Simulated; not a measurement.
# F8H4P2Cs2, a composed functional: a self-consistent calculation at fixed positions

Program: an electronic-structure code (development build), plane waves with its own PAW datasets. The cell is a known structure type with other elements put in, then strained and with its atoms displaced. It was generated, and needn't be a real material.

## Input

Lengths are in Å, energies in eV and positions fractional. Keys for the starting density, mixing and convergence are left out.

```yaml
crystal:
  lattice:
    - [8.178764, 0.00089, -0.036881]
    - [0.000718, 6.612781, 0.058229]
    - [-1.557957, 0.042238, 4.832573]
  atoms:
    - { symbol: F, position: [0.325788, 0.754527, 0.833932] }
    - { symbol: F, position: [0.677334, 0.255799, 0.154498] }
    - { symbol: H, position: [0.344143, 0.754929, 0.199146] }
    - { symbol: H, position: [0.650341, 0.250887, 0.806345] }
    - { symbol: P, position: [0.230703, 0.75087, 0.523013] }
    - { symbol: P, position: [0.766649, 0.243815, 0.468052] }
    - { symbol: F, position: [0.391029, 0.745288, 0.391213] }
    - { symbol: F, position: [0.612684, 0.247063, 0.605402] }
    - { symbol: H, position: [0.997074, 0.493407, 0.503572] }
    - { symbol: H, position: [0.995347, 0.996939, 0.491455] }
    - { symbol: F, position: [0.1271, 0.56062, 0.420925] }
    - { symbol: F, position: [0.878419, 0.055659, 0.577774] }
    - { symbol: F, position: [0.86841, 0.451754, 0.582206] }
    - { symbol: F, position: [0.126624, 0.955383, 0.418284] }
    - { symbol: Cs, position: [0.261103, 0.245594, 0.030269] }
    - { symbol: Cs, position: [0.730997, 0.744744, 0.963006] }
kpoints:
  mp_grid: { grid: [3, 3, 4], shift: [0.0, 0.0, 0.5] }
magnetization:
  spin_polarized: false
scf:
  occupations: { method: fermi_dirac, width: 0.0103 }
  lower_state_search: "off"
hamiltonian:
  pseudopotentials: { kind: paw }
  xc: { exchange: slater, correlation: lyp }
basis:
  ecutwfc: 420
```

## Result

- Free energy: -18621.6819 eV per cell, -1163.8551 eV per atom (its zero depends on the PAW datasets)
- Energy extrapolated to zero smearing: -18621.6812 eV per cell
- Valence electrons: 88
- k-points at the start of the run: 18
- Spin: not polarised

Electrons near each atom are the smooth valence density's integral over a sphere (radii in Å: F 0.96, H 0.66, P 1.39, Cs 1.40). The spheres may overlap, only waves up to 11 Å⁻¹ are summed, and the values aren't ionic charges.

| Atom | Electrons |
|---|---|
| F 1 | 6.83 |
| F 2 | 6.83 |
| H 3 | 1.12 |
| H 4 | 1.00 |
| P 5 | 9.70 |
| P 6 | 9.55 |
| F 7 | 6.94 |
| F 8 | 6.93 |
| H 9 | 0.60 |
| H 10 | 0.65 |
| F 11 | 6.87 |
| F 12 | 6.89 |
| F 13 | 6.81 |
| F 14 | 6.84 |
| Cs 15 | 6.66 |
| Cs 16 | 6.66 |

Long-wave Fourier components of the smooth valence density, as its integral over the cell times exp(-iG·r), in electrons:

| h k l | d, Å | Re | Im |
|---|---|---|---|
| 1 0 0 | 7.773 | 2.78 | 0.16 |
| 0 1 0 | 6.612 | 0.14 | 0.03 |
| 1 1 0 | 5.050 | 21.7 | -1.31 |
| 1 -1 0 | 5.022 | -20.9 | -0.53 |
| 1 0 -1 | 4.827 | -7.77 | 0.36 |
| 0 0 1 | 4.825 | -21.1 | 0.12 |
| 0 1 1 | 3.931 | -0.87 | -0.43 |
| 1 -1 -1 | 3.925 | 18.5 | -0.05 |
| 2 0 0 | 3.886 | -18.1 | -0.45 |
| 1 1 -1 | 3.873 | -19.2 | 0.18 |
| 0 1 -1 | 3.865 | 0.38 | -0.34 |
| 2 0 -1 | 3.628 | 0.62 | -0.37 |
| 1 0 1 | 3.625 | -18.4 | -0.02 |
| 2 1 0 | 3.359 | -10.8 | 0.20 |

This state isn't known to be the ground state.
